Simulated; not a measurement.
# In, a composed functional: a self-consistent calculation at fixed positions

Program: an electronic-structure code (development build), plane waves with its own PAW datasets. The cell matches entry 9017525 of the Crystallography Open Database, at 0.984 times its volume per atom.

## Input

Lengths are in Å, energies in eV and positions fractional. Keys for the starting density, mixing and convergence are left out.

```yaml
crystal:
  lattice:
    - [-1.61803391, 1.61803391, 2.45838498]
    - [1.61803391, -1.61803391, 2.45838498]
    - [1.61803391, 1.61803391, -2.45838498]
  atoms:
    - { symbol: In, position: [0.0, 0.0, 0.0] }
kpoints:
  mp_grid: { grid: [7, 7, 8], shift: [0.5, 0.5, 0.0] }
magnetization:
  spin_polarized: false
scf:
  occupations: { method: cold, width: 0.0186 }
  lower_state_search: "off"
hamiltonian:
  pseudopotentials: { kind: paw }
  xc:
    exchange: { pbe: { weight: 1.0, kappa: 1.266, mu: 0.205 } }
    correlation: pbesol
basis:
  ecutwfc: 420
```

## Result

- Free energy: -5600.5914 eV per cell, -5600.5914 eV per atom (its zero depends on the PAW datasets)
- Energy extrapolated to zero smearing: -5600.5914 eV per cell
- Valence electrons: 13
- k-points at the start of the run: 116
- Spin: not polarised

Electrons near each atom are the smooth valence density's integral over a sphere (radii in Å: In 1.40). The spheres may overlap, only waves up to 11 Å⁻¹ are summed, and the values aren't ionic charges.

| Atom | Electrons |
|---|---|
| In 1 | 11.40 |

Long-wave Fourier components of the smooth valence density, as its integral over the cell times exp(-iG·r), in electrons:

| h k l | d, Å | Re | Im |
|---|---|---|---|
| 0 1 0 | 2.703 | 6.83 | 0.00 |
| 0 1 -1 | 2.703 | 6.83 | 0.00 |
| 1 0 0 | 2.703 | 6.83 | 0.00 |
| 1 0 -1 | 2.703 | 6.83 | 0.00 |
| 1 1 -1 | 2.458 | 6.18 | 0.00 |
| 0 0 1 | 2.288 | 5.66 | 0.00 |
| 1 -1 0 | 2.288 | 5.66 | 0.00 |
| 0 2 -1 | 1.675 | 3.55 | 0.00 |
| 1 1 0 | 1.675 | 3.55 | 0.00 |
| 1 1 -2 | 1.675 | 3.55 | 0.00 |
| 2 0 -1 | 1.675 | 3.55 | 0.00 |
| 1 -1 1 | 1.618 | 3.33 | 0.00 |
| 1 -1 -1 | 1.618 | 3.33 | 0.00 |
| 1 2 -2 | 1.462 | 2.67 | 0.00 |

This state isn't known to be the ground state.
